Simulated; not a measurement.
# Se6Tl6B2, a composed functional: a self-consistent calculation at fixed positions

Program: an electronic-structure code (development build), plane waves with its own PAW datasets. The cell is a slab in vacuum. It was generated, and needn't be a real material.

## Input

Lengths are in Å, energies in eV and positions fractional. Keys for the starting density, mixing and convergence are left out.

```yaml
crystal:
  lattice:
    - [5.518022, 0.0, 0.0]
    - [-1.015332, -6.690906, 0.0]
    - [0.0, 0.0, 22.111574]
  atoms:
    - { symbol: Se, position: [0.681682, 0.466544, 0.261333] }
    - { symbol: Se, position: [0.293773, 0.546571, 0.045438] }
    - { symbol: Se, position: [0.223029, 0.143186, 0.186836] }
    - { symbol: Se, position: [0.709571, 0.81967, 0.413411] }
    - { symbol: Se, position: [0.743379, 0.84936, 0.112903] }
    - { symbol: Se, position: [0.18982, 0.160529, 0.345215] }
    - { symbol: Tl, position: [0.664738, 0.327309, 0.400431] }
    - { symbol: Tl, position: [0.264178, 0.654002, 0.185449] }
    - { symbol: Tl, position: [0.244745, 0.654309, 0.352056] }
    - { symbol: Tl, position: [0.751628, 0.325233, 0.129717] }
    - { symbol: Tl, position: [0.812369, 0.968468, 0.278008] }
    - { symbol: Tl, position: [0.193517, 0.054022, 0.049734] }
    - { symbol: B, position: [0.286196, 0.210839, 0.265188] }
    - { symbol: B, position: [0.59618, 0.753768, 0.034314] }
kpoints:
  mp_grid: { grid: [4, 3, 1], shift: [0.5, 0.5, 0.0] }
magnetization:
  spin_polarized: false
scf:
  occupations: { method: fermi_dirac, width: 0.1424 }
  lower_state_search: "off"
hamiltonian:
  pseudopotentials: { kind: paw }
  xc: { exchange: r2scan, correlation: pbe }
basis:
  ecutwfc: 500
```

## Result

- Free energy: -101919.0601 eV per cell, -7279.9329 eV per atom (its zero depends on the PAW datasets)
- Energy extrapolated to zero smearing: -101918.8910 eV per cell
- Valence electrons: 180
- k-points at the start of the run: 6
- Spin: not polarised

Electrons near each atom are the smooth valence density's integral over a sphere (radii in Å: Se 1.40, Tl 1.40, B 1.15). The spheres may overlap, only waves up to 11 Å⁻¹ are summed, and the values aren't ionic charges.

| Atom | Electrons |
|---|---|
| Se 1 | 14.91 |
| Se 2 | 15.03 |
| Se 3 | 15.33 |
| Se 4 | 14.84 |
| Se 5 | 15.12 |
| Se 6 | 15.29 |
| Tl 7 | 11.14 |
| Tl 8 | 11.16 |
| Tl 9 | 11.15 |
| Tl 10 | 11.17 |
| Tl 11 | 11.23 |
| Tl 12 | 11.15 |
| B 13 | 2.99 |
| B 14 | 2.51 |

Long-wave Fourier components of the smooth valence density, as the integral over the cell of the density times exp(-iG·r), in electrons:

| h k l | d, Å | Re | Im |
|---|---|---|---|
| 0 0 1 | 22.112 | 18.0 | -126 |
| 0 0 2 | 11.056 | -19.9 | -5.66 |
| 0 0 3 | 7.370 | 16.6 | -38.6 |
| 0 1 0 | 6.691 | 2.42 | -0.05 |
| 0 1 1 | 6.404 | -8.30 | 0.01 |
| 0 1 -1 | 6.404 | 3.67 | 4.71 |
| 0 1 2 | 5.724 | 1.65 | 15.0 |
| 0 1 -2 | 5.724 | -1.91 | 15.3 |
| 0 0 4 | 5.528 | -25.8 | -12.0 |
| 1 0 0 | 5.456 | -6.94 | -2.09 |
| 1 0 1 | 5.297 | 3.38 | -18.2 |
| 1 0 -1 | 5.297 | 0.72 | -22.5 |
| 0 1 3 | 4.954 | 10.5 | -5.88 |
| 0 1 -3 | 4.954 | -17.5 | 5.55 |

This state isn't known to be the ground state.
